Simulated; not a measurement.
# Cs2Sb2O4Cl2, PBE: a self-consistent calculation at fixed positions

Program: an electronic-structure code (development build), plane waves with its own PAW datasets. The cell is a known structure type with other elements put in, at an estimated volume. It was generated, and needn't be a real material.

## Input

Lengths are in Å, energies in eV and positions fractional. Keys for the starting density, mixing and convergence are left out.

```yaml
crystal:
  lattice:
    - [5.755091, 0.0, 0.0]
    - [2.877546, -6.288693, 0.0]
    - [0.0, 0.0, -5.595884]
  atoms:
    - { symbol: Cs, position: [0.3812, 0.2376, 0.75] }
    - { symbol: Cs, position: [0.6188, 0.7624, 0.25] }
    - { symbol: Sb, position: [0.0795, 0.841, 0.75] }
    - { symbol: Sb, position: [0.9205, 0.159, 0.25] }
    - { symbol: O, position: [0.2183, 0.0, 0.0] }
    - { symbol: O, position: [0.7817, 0.0, 0.5] }
    - { symbol: O, position: [0.7817, 0.0, 0.0] }
    - { symbol: O, position: [0.2183, 0.0, 0.5] }
    - { symbol: Cl, position: [0.7458, 0.5084, 0.75] }
    - { symbol: Cl, position: [0.2542, 0.4916, 0.25] }
kpoints:
  mp_grid: { grid: [4, 3, 3], shift: [0.0, 0.0, 0.0] }
magnetization:
  spin_polarized: false
scf:
  occupations: { method: fermi_dirac }
  lower_state_search: "off"
hamiltonian:
  pseudopotentials: { kind: paw }
  xc: pbe
basis:
  ecutwfc: 420
```

## Result

- Free energy: -28739.2188 eV per cell, -2873.9219 eV per atom (its zero depends on the PAW datasets)
- Energy extrapolated to zero smearing: -28739.0877 eV per cell
- Valence electrons: 86
- k-points at the start of the run: 14
- Spin: not polarised

Electrons near each atom are the smooth valence density's integral over a sphere (radii in Å: Cs 1.40, Sb 1.40, O 0.95, Cl 1.28). The spheres may overlap, only waves up to 11 Å⁻¹ are summed, and the values aren't ionic charges.

| Atom | Electrons |
|---|---|
| Cs 1 | 6.80 |
| Cs 2 | 6.80 |
| Sb 3 | 13.05 |
| Sb 4 | 13.05 |
| O 5 | 5.63 |
| O 6 | 5.63 |
| O 7 | 5.63 |
| O 8 | 5.63 |
| Cl 9 | 6.15 |
| Cl 10 | 6.15 |

Long-wave Fourier components of the smooth valence density, as its integral over the cell times exp(-iG·r), in electrons:

| h k l | d, Å | Re | Im |
|---|---|---|---|
| 0 1 0 | 6.289 | 25.4 | 0.00 |
| 1 0 0 | 5.233 | 16.1 | 0.00 |
| 1 1 0 | 5.233 | 16.1 | 0.00 |
| 0 1 1 | 4.181 | -8.69 | 0.00 |
| 0 1 -1 | 4.181 | 8.69 | 0.00 |
| 1 0 1 | 3.822 | 6.74 | 0.00 |
| 1 0 -1 | 3.822 | -6.74 | 0.00 |
| 1 1 1 | 3.822 | -6.74 | 0.00 |
| 1 1 -1 | 3.822 | 6.74 | 0.00 |
| 1 -1 0 | 3.389 | 10.4 | 0.00 |
| 1 2 0 | 3.389 | 10.4 | 0.00 |
| 0 2 0 | 3.144 | 11.8 | 0.00 |
| 1 2 1 | 2.899 | -28.0 | 0.00 |
| 1 2 -1 | 2.899 | 28.0 | 0.00 |

This state isn't known to be the ground state.
